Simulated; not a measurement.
# Hg2Se4Al, r2SCAN: a self-consistent calculation at fixed positions

Program: an electronic-structure code (development build), plane waves with its own PAW datasets. The cell is a known structure type with other elements put in, at an estimated volume. It was generated, and needn't be a real material.

## Input

Lengths are in Å, energies in eV and positions fractional. Keys for the starting density, mixing and convergence are left out.

```yaml
crystal:
  lattice:
    - [0.0, 5.696098, 0.0]
    - [5.696098, 0.0, 0.0]
    - [2.848049, 2.848049, -5.697577]
  atoms:
    - { symbol: Hg, position: [0.5, 0.5, 0.0] }
    - { symbol: Hg, position: [0.25, 0.75, 0.5] }
    - { symbol: Se, position: [0.876, 0.3123, 0.7792] }
    - { symbol: Se, position: [0.6877, 0.6552, 0.2208] }
    - { symbol: Se, position: [0.3448, 0.9085, 0.7792] }
    - { symbol: Se, position: [0.0915, 0.124, 0.2208] }
    - { symbol: Al, position: [0.75, 0.25, 0.5] }
kpoints:
  mp_grid: { grid: [4, 4, 3], shift: [0.0, 0.0, 0.5] }
magnetization:
  spin_polarized: false
scf:
  occupations: { method: fermi_dirac }
  lower_state_search: "off"
hamiltonian:
  pseudopotentials: { kind: paw }
  xc: r2scan
basis:
  ecutwfc: 500
```

## Result

- Free energy: -50111.2586 eV per cell, -7158.7512 eV per atom (its zero depends on the PAW datasets)
- Energy extrapolated to zero smearing: -50111.1881 eV per cell
- Valence electrons: 107
- k-points at the start of the run: 26
- Spin: not polarised

Electrons near each atom are the smooth valence density's integral over a sphere (radii in Å: Hg 1.40, Se 1.40, Al 1.40). The spheres may overlap, only waves up to 11 Å⁻¹ are summed, and the values aren't ionic charges.

| Atom | Electrons |
|---|---|
| Hg 1 | 18.68 |
| Hg 2 | 18.56 |
| Se 3 | 15.00 |
| Se 4 | 15.00 |
| Se 5 | 15.00 |
| Se 6 | 15.00 |
| Al 7 | 2.04 |

Long-wave Fourier components of the smooth valence density, as its integral over the cell times exp(-iG·r), in electrons:

| h k l | d, Å | Re | Im |
|---|---|---|---|
| 0 0 1 | 5.698 | 8.55 | 0.00 |
| 0 1 0 | 5.095 | -8.27 | 11.6 |
| 0 1 1 | 5.095 | -8.27 | -11.6 |
| 1 0 0 | 5.095 | -8.27 | -11.6 |
| 1 0 1 | 5.095 | -8.27 | 11.6 |
| 1 1 1 | 4.028 | 0.47 | 0.00 |
| 1 -1 0 | 4.028 | 0.47 | 0.00 |
| 1 1 0 | 3.289 | 27.7 | -43.0 |
| 1 1 2 | 3.289 | 27.7 | 43.0 |
| 1 -1 1 | 3.289 | 27.7 | -43.0 |
| 1 -1 -1 | 3.289 | 27.7 | 43.0 |
| 0 1 2 | 3.160 | -17.3 | 16.4 |
| 0 1 -1 | 3.160 | -17.3 | -16.4 |
| 1 0 2 | 3.160 | -17.3 | -16.4 |

This state isn't known to be the ground state.
